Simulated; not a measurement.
# Nd6Ge6W4, a composed functional: a self-consistent calculation at fixed positions

Program: an electronic-structure code (development build), plane waves with its own PAW datasets. The cell is a known structure type with other elements put in, then strained and with its atoms displaced. It was generated, and needn't be a real material.

## Input

Lengths are in Å, energies in eV and positions fractional. Keys for the starting density, mixing and convergence are left out.

```yaml
crystal:
  lattice:
    - [0.003585, 4.010546, -0.009767]
    - [8.778782, -1.997558, -0.018477]
    - [1.457249, 0.025618, -10.13311]
  atoms:
    - { symbol: Nd, position: [0.651893, 0.33483, 0.864835] }
    - { symbol: Nd, position: [0.326256, 0.643596, 0.145856] }
    - { symbol: Ge, position: [0.110601, 0.195988, 0.715751] }
    - { symbol: Ge, position: [0.898593, 0.805278, 0.268644] }
    - { symbol: Nd, position: [0.48072, 0.944853, 0.830933] }
    - { symbol: Nd, position: [0.540085, 0.061175, 0.173098] }
    - { symbol: Nd, position: [0.371237, 0.770198, 0.497039] }
    - { symbol: Nd, position: [0.613125, 0.216615, 0.512034] }
    - { symbol: Ge, position: [0.008186, 0.947775, 0.61976] }
    - { symbol: Ge, position: [0.00895, 0.069012, 0.389389] }
    - { symbol: W, position: [0.313831, 0.595672, 0.858537] }
    - { symbol: W, position: [0.717877, 0.402724, 0.123433] }
    - { symbol: Ge, position: [0.043692, 0.156294, 0.947438] }
    - { symbol: Ge, position: [0.931836, 0.867042, 0.044823] }
    - { symbol: W, position: [0.800655, 0.534297, 0.603809] }
    - { symbol: W, position: [0.237624, 0.448777, 0.378437] }
kpoints:
  mp_grid: { grid: [5, 2, 2], shift: [0.5, 0.5, 0.0] }
magnetization:
  spin_polarized: false
scf:
  occupations: { method: cold, width: 0.0202 }
  lower_state_search: "off"
hamiltonian:
  pseudopotentials: { kind: paw }
  xc: { exchange: rpbe, correlation: pbe }
basis:
  ecutwfc: 420
```

## Result

- Free energy: -111422.5153 eV per cell, -6963.9072 eV per atom (its zero depends on the PAW datasets)
- Energy extrapolated to zero smearing: -111422.5153 eV per cell
- Valence electrons: 224
- k-points at the start of the run: 10
- Spin: not polarised

Electrons near each atom are the smooth valence density's integral over a sphere (radii in Å: Nd 1.40, Ge 1.40, W 1.40). The spheres may overlap, only waves up to 11 Å⁻¹ are summed, and the values aren't ionic charges.

| Atom | Electrons |
|---|---|
| Nd 1 | 11.99 |
| Nd 2 | 11.85 |
| Ge 3 | 13.24 |
| Ge 4 | 13.18 |
| Nd 5 | 11.69 |
| Nd 6 | 11.67 |
| Nd 7 | 11.67 |
| Nd 8 | 11.76 |
| Ge 9 | 13.18 |
| Ge 10 | 13.13 |
| W 11 | 12.03 |
| W 12 | 12.14 |
| Ge 13 | 13.37 |
| Ge 14 | 13.27 |
| W 15 | 12.10 |
| W 16 | 12.12 |

Long-wave Fourier components of the smooth valence density, as its integral over the cell times exp(-iG·r), in electrons:

| h k l | d, Å | Re | Im |
|---|---|---|---|
| 0 0 1 | 10.129 | 1.69 | 0.91 |
| 0 1 0 | 8.688 | 17.3 | -5.20 |
| 0 1 1 | 7.125 | 16.2 | 2.09 |
| 0 1 -1 | 6.167 | -19.3 | -1.93 |
| 0 0 2 | 5.065 | 6.67 | -1.91 |
| 0 1 2 | 4.681 | 15.0 | -3.40 |
| 0 2 0 | 4.344 | 6.97 | -1.81 |
| 0 2 1 | 4.220 | 3.81 | 3.23 |
| 0 1 -2 | 4.123 | -12.2 | -2.37 |
| 1 0 0 | 3.909 | 19.6 | -0.08 |
| 1 -1 0 | 3.907 | 15.3 | 3.31 |
| 0 2 -1 | 3.798 | -10.6 | 5.08 |
| 1 0 1 | 3.693 | 0.59 | 4.34 |
| 1 -1 -1 | 3.680 | -3.02 | 2.93 |

This state isn't known to be the ground state.
